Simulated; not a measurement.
# Au2Ag2Te3, a composed functional: a self-consistent calculation at fixed positions

Program: an electronic-structure code (development build), plane waves with its own PAW datasets. The cell is a crystal's, with a point defect. It was generated, and needn't be a real material.

## Input

Lengths are in Å, energies in eV and positions fractional. Keys for the starting density, mixing and convergence are left out.

```yaml
crystal:
  lattice:
    - [5.20085, -0.000402, -0.078197]
    - [-0.000347, 4.653163, -0.01558]
    - [-0.108228, -0.026222, 7.5223]
  atoms:
    - { symbol: Au, position: [0.005837, 0.990449, 0.002258] }
    - { symbol: Au, position: [0.003119, 0.992132, 0.507697] }
    - { symbol: Ag, position: [0.51314, 0.494507, 0.997811] }
    - { symbol: Ag, position: [0.528389, 0.494956, 0.504811] }
    - { symbol: Te, position: [0.620846, 0.003578, 0.24741] }
    - { symbol: Te, position: [0.360192, 0.989407, 0.759096] }
    - { symbol: Te, position: [0.115138, 0.497104, 0.24784] }
kpoints:
  mp_grid: { grid: [2, 3, 2], shift: [0, 0, 0] }
magnetization:
  spin_polarized: false
scf:
  occupations: { method: cold, width: 0.0145 }
hamiltonian:
  pseudopotentials: { kind: paw }
  xc:
    exchange: pbe
    correlation: pbe
    exx: { coeff: 0.22, omega: 0.189 }
basis:
  ecutwfc: 420
```

## Result

The hybrid ran on the mesh above. Its free energy and density were then corrected to a 4×4×3 mesh, by adding the change that a PBE run showed between the two meshes.

- Free energy: -62441.0568 eV per cell, -8920.1510 eV per atom (its zero depends on the PAW datasets)
- Valence electrons: 124
- k-points at the start of the run: 8
- Spin: not polarised

Electrons near each atom are the smooth valence density's integral over a sphere (radii in Å: Au 1.40, Ag 1.40, Te 1.40). The spheres may overlap, only waves up to 11 Å⁻¹ are summed, and the values aren't ionic charges.

| Atom | Electrons |
|---|---|
| Au 1 | 17.82 |
| Au 2 | 17.82 |
| Ag 3 | 17.93 |
| Ag 4 | 17.89 |
| Te 5 | 14.04 |
| Te 6 | 14.15 |
| Te 7 | 14.01 |

Long-wave Fourier components of the smooth valence density, as its integral over the cell times exp(-iG·r), in electrons:

| h k l | d, Å | Re | Im |
|---|---|---|---|
| 0 0 1 | 7.520 | 1.28 | -13.0 |
| 1 0 0 | 5.199 | -8.37 | -6.43 |
| 0 1 0 | 4.653 | 11.5 | 0.96 |
| 1 0 -1 | 4.337 | -10.1 | 5.89 |
| 1 0 1 | 4.219 | 8.68 | -10.2 |
| 0 1 -1 | 3.969 | 1.91 | -11.2 |
| 0 1 1 | 3.945 | -0.54 | 11.4 |
| 0 0 2 | 3.760 | 23.3 | -1.59 |
| 1 -1 0 | 3.468 | 30.8 | -0.12 |
| 1 1 0 | 3.467 | 32.2 | 3.75 |
| 1 1 -1 | 3.178 | -21.6 | -8.68 |
| 1 -1 -1 | 3.167 | -20.7 | -8.01 |
| 1 -1 1 | 3.132 | 19.7 | 9.23 |
| 1 1 1 | 3.119 | 20.5 | 10.4 |

This state isn't known to be the ground state.
